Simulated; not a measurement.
# ReFO5, a composed functional: a self-consistent calculation at fixed positions

Program: an electronic-structure code (development build), plane waves with its own PAW datasets. The system is an isolated atom, molecule or cluster in a periodic box.

## Input

Lengths are in Å, energies in eV and positions fractional. Keys for the starting density, mixing and convergence are left out.

```yaml
crystal:
  lattice:
    - [15.253712, 0.0, 0.0]
    - [0.0, 15.253712, 0.0]
    - [0.0, 0.0, 15.253712]
  atoms:
    - { symbol: Re, position: [0.5, 0.5, 0.5], spin: 2 }
    - { symbol: F, position: [0.623784739, 0.5, 0.5] }
    - { symbol: O, position: [0.5, 0.618261707, 0.5] }
    - { symbol: O, position: [0.381738293, 0.5, 0.5] }
    - { symbol: O, position: [0.5, 0.381738293, 0.5] }
    - { symbol: O, position: [0.5, 0.5, 0.618261707] }
    - { symbol: O, position: [0.5, 0.5, 0.381738293] }
kpoints:
  mp_grid: { grid: [1, 1, 1], shift: [0.0, 0.0, 0.0] }
magnetization:
  spin_polarized: true
scf:
  occupations: { method: fermi_dirac, width: 0.0109 }
hamiltonian:
  pseudopotentials: { kind: paw }
  xc: { exchange: { rpw86: 0.18, pbe: 0.82 }, correlation: pbesol }
basis:
  ecutwfc: 420
```

## Result

- Free energy: -14542.9512 eV per cell, -2077.5645 eV per atom (its zero depends on the PAW datasets)
- Energy extrapolated to zero smearing: -14542.9512 eV per cell
- Valence electrons: 52
- k-points at the start of the run: 1 (the crystal's symmetry wasn't imposed)
- Spin: collinear
- Total spin moment of the cell: about -2.0 μB

Electrons near each atom are the smooth valence density's integral over a sphere (radii in Å: Re 1.40, F 0.96, O 0.95). The spheres may overlap, only waves up to 11 Å⁻¹ are summed, and the values aren't ionic charges. The spin moments are the program's own, from other spheres that don't overlap.

| Atom | Electrons | Spin moment, μB |
|---|---|---|
| Re 1 | 15.79 | 0.05 |
| F 2 | 6.69 | -0.10 |
| O 3 | 5.49 | -0.66 |
| O 4 | 5.44 | -0.92 |
| O 5 | 5.51 | 0.28 |
| O 6 | 5.49 | -0.66 |
| O 7 | 5.51 | 0.28 |

Long-wave Fourier components of the smooth valence density, as its integral over the cell times exp(-iG·r), in electrons:

| h k l | d, Å | Re | Im |
|---|---|---|---|
| 0 0 1 | 15.254 | -47.9 | -0.02 |
| 0 1 0 | 15.254 | -47.9 | -0.02 |
| 1 0 0 | 15.254 | -47.5 | 0.93 |
| 0 1 1 | 10.786 | 43.9 | 0.04 |
| 0 1 -1 | 10.786 | 43.9 | 0.00 |
| 1 0 1 | 10.786 | 43.5 | -0.92 |
| 1 0 -1 | 10.786 | 43.5 | -0.95 |
| 1 1 0 | 10.786 | 43.5 | -0.92 |
| 1 -1 0 | 10.786 | 43.5 | -0.95 |
| 1 1 1 | 8.807 | -39.6 | 0.90 |
| 1 1 -1 | 8.807 | -39.6 | 0.94 |
| 1 -1 1 | 8.807 | -39.6 | 0.94 |
| 1 -1 -1 | 8.807 | -39.6 | 0.97 |
| 0 0 2 | 7.627 | 38.0 | 0.02 |

This state isn't known to be the ground state.
